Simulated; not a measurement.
# Nb2P2, a composed functional: a self-consistent calculation at fixed positions

Program: an electronic-structure code (development build), plane waves with its own PAW datasets. The cell is a known structure type with other elements put in, then strained and with its atoms displaced. It was generated, and needn't be a real material.

## Input

Lengths are in Å, energies in eV and positions fractional. Keys for the starting density, mixing and convergence are left out.

```yaml
crystal:
  lattice:
    - [0.002147, 3.226174, -0.000654]
    - [3.22563, 0.002147, 0.002462]
    - [1.609679, 1.615279, -5.489747]
  atoms:
    - { symbol: Nb, position: [0.035527, 0.990142, 0.009343] }
    - { symbol: Nb, position: [0.795102, 0.213047, 0.466488] }
    - { symbol: P, position: [0.473307, 0.43259, 0.053275] }
    - { symbol: P, position: [0.277409, 0.738135, 0.536636] }
kpoints:
  mp_grid: { grid: [6, 6, 4], shift: [0.0, 0.5, 0.5] }
magnetization:
  spin_polarized: false
scf:
  occupations: { method: fermi_dirac, width: 0.0123 }
  lower_state_search: "off"
hamiltonian:
  pseudopotentials: { kind: paw }
  xc: { exchange: r2scan, correlation: pbesol }
basis:
  ecutwfc: 500
```

## Result

- Free energy: -10664.4749 eV per cell, -2666.1187 eV per atom (its zero depends on the PAW datasets)
- Energy extrapolated to zero smearing: -10664.4743 eV per cell
- Valence electrons: 36
- k-points at the start of the run: 72
- Spin: not polarised

Electrons near each atom are the smooth valence density's integral over a sphere (radii in Å: Nb 1.40, P 1.39). The spheres may overlap, only waves up to 11 Å⁻¹ are summed, and the values aren't ionic charges.

| Atom | Electrons |
|---|---|
| Nb 1 | 12.07 |
| Nb 2 | 12.08 |
| P 3 | 5.68 |
| P 4 | 5.54 |

Long-wave Fourier components of the smooth valence density, as its integral over the cell times exp(-iG·r), in electrons:

| h k l | d, Å | Re | Im |
|---|---|---|---|
| 0 0 1 | 5.491 | 0.10 | -3.21 |
| 0 1 0 | 3.096 | 6.87 | -5.31 |
| 1 0 1 | 3.096 | 5.11 | -7.04 |
| 1 0 0 | 3.095 | 6.62 | 3.00 |
| 0 1 1 | 3.094 | 1.76 | 4.25 |
| 0 0 2 | 2.745 | 14.3 | 0.20 |
| 0 1 -1 | 2.422 | 4.55 | 4.08 |
| 1 0 2 | 2.421 | 2.60 | 2.98 |
| 1 0 -1 | 2.420 | 1.72 | -4.85 |
| 0 1 2 | 2.418 | 7.70 | -3.23 |
| 1 1 1 | 2.283 | -0.02 | -1.26 |
| 1 -1 0 | 2.280 | 0.43 | 0.97 |
| 1 1 0 | 2.108 | 8.93 | -0.65 |
| 1 1 2 | 2.107 | 8.55 | 0.08 |

This state isn't known to be the ground state.
